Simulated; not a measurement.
# Yb2Si4, r2SCAN: a self-consistent calculation at fixed positions

Program: an electronic-structure code (development build), plane waves with its own PAW datasets. The cell is strained, with displaced atoms. It was generated, and needn't be a real material.

## Input

Lengths are in Å, energies in eV and positions fractional. Keys for the starting density, mixing and convergence are left out.

```yaml
crystal:
  lattice:
    - [5.579938, 3.22717, -0.036891]
    - [-1.864836, 3.235581, -0.020474]
    - [-0.008929, -0.030871, 4.105984]
  atoms:
    - { symbol: Yb, position: [0.976061, 0.987264, 0.016585] }
    - { symbol: Yb, position: [0.480713, 0.492636, 0.961008] }
    - { symbol: Si, position: [0.16313, 0.520829, 0.555089] }
    - { symbol: Si, position: [0.641694, 0.020463, 0.500683] }
    - { symbol: Si, position: [0.34299, 0.972933, 0.444847] }
    - { symbol: Si, position: [0.864686, 0.473069, 0.512509] }
kpoints:
  mp_grid: { grid: [3, 5, 5], shift: [0.5, 0.5, 0.0] }
magnetization:
  spin_polarized: false
scf:
  occupations: { method: fermi_dirac }
  lower_state_search: standard
hamiltonian:
  pseudopotentials: { kind: paw }
  xc: r2scan
basis:
  ecutwfc: 500
```

## Result

- Free energy: -30168.0300 eV per cell, -5028.0050 eV per atom (its zero depends on the PAW datasets)
- Energy extrapolated to zero smearing: -30167.9879 eV per cell
- Valence electrons: 64
- k-points at the start of the run: 38
- Spin: not polarised

Electrons near each atom are the smooth valence density's integral over a sphere (radii in Å: Yb 1.40, Si 1.40). The spheres may overlap, only waves up to 11 Å⁻¹ are summed, and the values aren't ionic charges.

| Atom | Electrons |
|---|---|
| Yb 1 | 22.26 |
| Yb 2 | 22.29 |
| Si 3 | 4.28 |
| Si 4 | 4.11 |
| Si 5 | 4.24 |
| Si 6 | 4.12 |

Long-wave Fourier components of the smooth valence density, as its integral over the cell times exp(-iG·r), in electrons:

| h k l | d, Å | Re | Im |
|---|---|---|---|
| 1 0 0 | 6.446 | -0.09 | 0.13 |
| 0 0 1 | 4.106 | 29.7 | 2.86 |
| 0 1 0 | 3.734 | -0.05 | 0.64 |
| 1 0 -1 | 3.481 | -0.36 | 6.17 |
| 1 0 1 | 3.445 | 1.09 | -4.80 |
| 1 1 0 | 3.233 | 31.1 | 6.81 |
| 1 -1 0 | 3.229 | 30.3 | 2.67 |
| 2 0 0 | 3.223 | 31.5 | 9.30 |
| 0 1 -1 | 2.778 | 0.02 | 6.70 |
| 0 1 1 | 2.748 | 0.68 | -5.54 |
| 1 1 -1 | 2.559 | 30.3 | 3.73 |
| 2 0 -1 | 2.549 | 28.5 | 5.77 |
| 1 -1 1 | 2.543 | 30.1 | 4.02 |
| 1 -1 -1 | 2.534 | 31.0 | 0.01 |

This state isn't known to be the ground state.
